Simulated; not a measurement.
# NiTi, PBE: a self-consistent calculation at fixed positions

Program: an electronic-structure code (development build), plane waves with its own PAW datasets. The cell is a crystal's, with a point defect. It was generated, and needn't be a real material.

## Input

Lengths are in Å, energies in eV and positions fractional. Keys for the starting density, mixing and convergence are left out.

```yaml
crystal:
  lattice:
    - [0.076943, 2.857083, 2.955529]
    - [3.01439, 0.061714, 2.970758]
    - [3.071933, 2.929855, 0.004171]
  atoms:
    - { symbol: Ni, position: [0.994378, 0.993369, 0.015449] }
    - { symbol: Ti, position: [0.257176, 0.259432, 0.264877] }
kpoints:
  mp_grid: { grid: [5, 5, 5], shift: [0.0, 0.5, 0.5] }
magnetization:
  spin_polarized: true
  magnetic_field: 165.88
scf:
  occupations: { method: fermi_dirac }
hamiltonian:
  pseudopotentials: { kind: paw }
  xc: pbe
basis:
  ecutwfc: 420
```

## Result

- Free energy: -8337.4286 eV per cell, -4168.7143 eV per atom (its zero depends on the PAW datasets)
- Energy extrapolated to zero smearing: -8337.3993 eV per cell
- Valence electrons: 30
- k-points at the start of the run: 63
- Spin: collinear
- Total spin moment of the cell: about 0.0 μB

Electrons near each atom are the smooth valence density's integral over a sphere (radii in Å: Ni 1.38, Ti 1.40). The spheres may overlap, only waves up to 11 Å⁻¹ are summed, and the values aren't ionic charges. The spin moments are the program's own, from other spheres that don't overlap.

| Atom | Electrons | Spin moment, μB |
|---|---|---|
| Ni 1 | 17.46 | -0.01 |
| Ti 2 | 10.60 | 0.02 |

Long-wave Fourier components of the smooth valence density, as its integral over the cell times exp(-iG·r), in electrons:

| h k l | d, Å | Re | Im |
|---|---|---|---|
| 1 1 1 | 3.450 | 16.0 | 7.47 |
| 0 0 1 | 3.445 | 13.6 | -9.27 |
| 0 1 0 | 3.354 | 13.8 | -7.12 |
| 1 0 0 | 3.332 | 13.9 | -7.18 |
| 0 1 1 | 3.002 | 6.44 | 0.34 |
| 1 1 0 | 2.961 | 6.35 | 1.82 |
| 1 0 1 | 2.860 | 6.33 | 0.15 |
| 1 1 2 | 2.120 | 15.9 | -2.80 |
| 1 2 1 | 2.115 | 16.0 | -1.08 |
| 1 0 -1 | 2.101 | 16.0 | 1.70 |
| 0 1 -1 | 2.061 | 15.7 | 1.67 |
| 2 1 1 | 2.053 | 15.6 | -1.04 |
| 1 -1 0 | 2.025 | 15.5 | 0.00 |
| 1 2 2 | 1.826 | 8.12 | -4.73 |

This state isn't known to be the ground state.
